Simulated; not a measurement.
# CdRb2Se2O6, PBE: a self-consistent calculation at fixed positions

Program: an electronic-structure code (development build), plane waves with its own PAW datasets. The cell is disordered. It was generated, and needn't be a real material.

## Input

Lengths are in Å, energies in eV and positions fractional. Keys for the starting density, mixing and convergence are left out.

```yaml
crystal:
  lattice:
    - [7.116324, 0.116153, 1.16153]
    - [0.234752, 4.562456, 0.504066]
    - [0.259224, 0.401556, 6.063266]
  atoms:
    - { symbol: Cd, position: [0.882596, 0.291493, 0.695684] }
    - { symbol: Rb, position: [0.472138, 0.180439, 0.569208] }
    - { symbol: Rb, position: [0.095129, 0.698405, 0.956243] }
    - { symbol: Se, position: [0.571232, 0.315228, 0.025359] }
    - { symbol: Se, position: [0.417647, 0.766531, 0.225215] }
    - { symbol: O, position: [0.748609, 0.609503, 0.416596] }
    - { symbol: O, position: [0.071102, 0.066019, 0.352877] }
    - { symbol: O, position: [0.698684, 0.737072, 0.991126] }
    - { symbol: O, position: [0.295118, 0.153932, 0.03632] }
    - { symbol: O, position: [0.856804, 0.870382, 0.542409] }
    - { symbol: O, position: [0.764035, 0.981383, 0.170313] }
kpoints:
  mp_grid: { grid: [3, 4, 3], shift: [0.0, 0.5, 0.5] }
magnetization:
  spin_polarized: false
scf:
  occupations: { method: fermi_dirac }
  lower_state_search: "off"
hamiltonian:
  pseudopotentials: { kind: paw }
  xc: pbe
basis:
  ecutwfc: 420
```

## Result

- Free energy: -29114.2521 eV per cell, -2646.7502 eV per atom (its zero depends on the PAW datasets)
- Energy extrapolated to zero smearing: -29114.1389 eV per cell
- Valence electrons: 106
- k-points at the start of the run: 18
- Spin: not polarised

Electrons near each atom are the smooth valence density's integral over a sphere (radii in Å: Cd 1.40, Rb 1.40, Se 1.40, O 0.95). The spheres may overlap, only waves up to 11 Å⁻¹ are summed, and the values aren't ionic charges.

| Atom | Electrons |
|---|---|
| Cd 1 | 18.59 |
| Rb 2 | 7.54 |
| Rb 3 | 7.50 |
| Se 4 | 14.96 |
| Se 5 | 14.80 |
| O 6 | 5.33 |
| O 7 | 5.26 |
| O 8 | 5.40 |
| O 9 | 5.45 |
| O 10 | 5.30 |
| O 11 | 5.33 |

Long-wave Fourier components of the smooth valence density, as its integral over the cell times exp(-iG·r), in electrons:

| h k l | d, Å | Re | Im |
|---|---|---|---|
| 1 0 0 | 7.051 | -7.79 | 19.2 |
| 0 0 1 | 5.874 | 10.8 | -6.47 |
| 1 0 1 | 5.013 | -28.3 | 14.6 |
| 0 1 0 | 4.518 | 4.72 | -8.12 |
| 1 0 -1 | 4.138 | -4.31 | -25.5 |
| 0 1 1 | 3.904 | 18.3 | -8.12 |
| 1 1 0 | 3.893 | 9.71 | -8.62 |
| 1 -1 0 | 3.721 | -4.03 | -3.78 |
| 1 1 1 | 3.693 | 1.56 | 10.5 |
| 2 0 0 | 3.526 | 5.92 | 14.0 |
| 0 1 -1 | 3.327 | -26.0 | 9.40 |
| 2 0 1 | 3.318 | -8.58 | -18.5 |
| 1 -1 -1 | 3.192 | -5.59 | 2.76 |
| 1 -1 1 | 3.097 | 2.13 | -19.0 |

This state isn't known to be the ground state.
